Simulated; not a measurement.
# Rb4S5SeSi2, r2SCAN: a self-consistent calculation at fixed positions

Program: an electronic-structure code (development build), plane waves with its own PAW datasets. The cell is a crystal's, with a point defect. It was generated, and needn't be a real material.

## Input

Lengths are in Å, energies in eV and positions fractional. Keys for the starting density, mixing and convergence are left out.

```yaml
crystal:
  lattice:
    - [-0.043314, 6.97895, -0.007256]
    - [6.65561, -3.531218, 0.035953]
    - [-1.191368, 3.504833, -7.866577]
  atoms:
    - { symbol: Rb, position: [0.563809, 0.80164, 0.650862] }
    - { symbol: Rb, position: [0.437592, 0.181608, 0.335638] }
    - { symbol: Rb, position: [0.809649, 0.442811, 0.805852] }
    - { symbol: Rb, position: [0.202162, 0.579131, 0.182872] }
    - { symbol: S, position: [0.103597, 0.84837, 0.615191] }
    - { symbol: S, position: [0.890827, 0.168447, 0.399106] }
    - { symbol: S, position: [0.281044, 0.340259, 0.788705] }
    - { symbol: S, position: [0.714631, 0.639089, 0.224709] }
    - { symbol: Se, position: [0.232943, 0.990701, 0.002161] }
    - { symbol: S, position: [0.764398, 0.017115, 0.001487] }
    - { symbol: Si, position: [0.123301, 0.065089, 0.803153] }
    - { symbol: Si, position: [0.864471, 0.939097, 0.177501] }
kpoints:
  mp_grid: { grid: [3, 3, 3], shift: [0.0, 0.0, 0.5] }
magnetization:
  spin_polarized: false
scf:
  occupations: { method: fermi_dirac, width: 0.0241 }
  lower_state_search: "off"
hamiltonian:
  pseudopotentials: { kind: paw }
  xc: r2scan
basis:
  ecutwfc: 500
```

## Result

- Free energy: -24411.4243 eV per cell, -2034.2854 eV per atom (its zero depends on the PAW datasets)
- Energy extrapolated to zero smearing: -24411.4243 eV per cell
- Valence electrons: 90
- k-points at the start of the run: 14
- Spin: not polarised

Electrons near each atom are the smooth valence density's integral over a sphere (radii in Å: Rb 1.40, S 1.32, Se 1.40, Si 1.40). The spheres may overlap, only waves up to 11 Å⁻¹ are summed, and the values aren't ionic charges.

| Atom | Electrons |
|---|---|
| Rb 1 | 7.46 |
| Rb 2 | 7.47 |
| Rb 3 | 7.45 |
| Rb 4 | 7.46 |
| S 5 | 5.61 |
| S 6 | 5.38 |
| S 7 | 5.67 |
| S 8 | 5.44 |
| Se 9 | 15.21 |
| S 10 | 5.44 |
| Si 11 | 4.55 |
| Si 12 | 3.86 |

Long-wave Fourier components of the smooth valence density, as its integral over the cell times exp(-iG·r), in electrons:

| h k l | d, Å | Re | Im |
|---|---|---|---|
| 0 0 1 | 7.857 | 14.0 | -0.04 |
| 0 1 0 | 6.557 | 16.8 | 0.70 |
| 1 -1 1 | 5.911 | 3.12 | -8.12 |
| 1 0 0 | 5.850 | 3.25 | -9.24 |
| 1 -1 0 | 5.621 | 4.18 | -10.0 |
| 1 0 1 | 5.581 | 5.80 | -9.00 |
| 0 1 -1 | 5.459 | 9.16 | 0.70 |
| 0 1 1 | 4.695 | 6.70 | 0.14 |
| 1 -1 2 | 4.152 | 4.59 | -6.45 |
| 1 0 -1 | 4.126 | 5.01 | -11.1 |
| 0 0 2 | 3.929 | -3.45 | -1.19 |
| 1 -1 -1 | 3.861 | -0.40 | -10.3 |
| 1 0 2 | 3.853 | 0.48 | -8.45 |
| 1 -2 1 | 3.735 | -5.63 | -6.61 |

This state isn't known to be the ground state.
